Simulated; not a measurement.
# LaO6N3, a composed functional: a self-consistent calculation at fixed positions

Program: an electronic-structure code (development build), plane waves with its own PAW datasets. The cell matches entry 2203238 of the Crystallography Open Database, at 1.024 times its volume per atom.

## Input

Lengths are in Å, energies in eV and positions fractional. Keys for the starting density, mixing and convergence are left out.

```yaml
crystal:
  lattice:
    - [5.353595, 3.090899, 1.376001]
    - [-5.353595, 3.090899, 1.376001]
    - [0.0, -6.181798, 1.376001]
  atoms:
    - { symbol: La, position: [0.2723, 0.2723, 0.2723] }
    - { symbol: O, position: [0.5591, 0.15312, 0.15308] }
    - { symbol: O, position: [0.15308, 0.5591, 0.15312] }
    - { symbol: O, position: [0.15312, 0.15308, 0.5591] }
    - { symbol: O, position: [0.6049, 0.86067, 0.86063] }
    - { symbol: O, position: [0.86063, 0.6049, 0.86067] }
    - { symbol: O, position: [0.86067, 0.86063, 0.6049] }
    - { symbol: "N", position: [0.4255, 0.88584, 0.88586] }
    - { symbol: "N", position: [0.88586, 0.4255, 0.88584] }
    - { symbol: "N", position: [0.88584, 0.88586, 0.4255] }
kpoints:
  mp_grid: { grid: [5, 5, 5], shift: [0.5, 0.5, 0.5] }
magnetization:
  spin_polarized: false
scf:
  occupations: { method: methfessel_paxton, width: 0.0133 }
  lower_state_search: "off"
hamiltonian:
  pseudopotentials: { kind: paw }
  xc: { exchange: { b88: 0.71, rpw86: 0.29 }, correlation: pbe }
basis:
  ecutwfc: 420
```

## Result

- Free energy: -10855.5738 eV per cell, -1085.5574 eV per atom (its zero depends on the PAW datasets)
- Energy extrapolated to zero smearing: -10855.5738 eV per cell
- Valence electrons: 62
- k-points at the start of the run: 23
- Spin: not polarised

Electrons near each atom are the smooth valence density's integral over a sphere (radii in Å: La 1.40, O 0.95, N 1.02). The spheres may overlap, only waves up to 11 Å⁻¹ are summed, and the values aren't ionic charges.

| Atom | Electrons |
|---|---|
| La 1 | 8.10 |
| O 2 | 5.98 |
| O 3 | 5.98 |
| O 4 | 5.98 |
| O 5 | 5.94 |
| O 6 | 5.94 |
| O 7 | 5.94 |
| N 8 | 5.96 |
| N 9 | 5.96 |
| N 10 | 5.96 |

Long-wave Fourier components of the smooth valence density, as its integral over the cell times exp(-iG·r), in electrons:

| h k l | d, Å | Re | Im |
|---|---|---|---|
| 0 1 -1 | 5.354 | 4.95 | 0.00 |
| 1 0 -1 | 5.354 | 4.95 | 0.00 |
| 1 -1 0 | 5.354 | 4.95 | 0.00 |
| 0 0 1 | 3.771 | 4.80 | 2.08 |
| 0 1 0 | 3.771 | 4.80 | 2.08 |
| 1 0 0 | 3.771 | 4.80 | 2.08 |
| 1 1 -2 | 3.091 | -9.73 | 2.97 |
| 1 -2 1 | 3.091 | -9.73 | 2.97 |
| 2 -1 -1 | 3.091 | -9.73 | -2.97 |
| 1 -1 1 | 3.083 | -19.6 | 0.19 |
| 1 -1 -1 | 3.083 | -19.6 | -0.19 |
| 1 1 -1 | 3.083 | -19.6 | 0.19 |
| 0 2 -2 | 2.677 | 14.3 | -0.01 |
| 2 0 -2 | 2.677 | 14.3 | 0.01 |

This state isn't known to be the ground state.
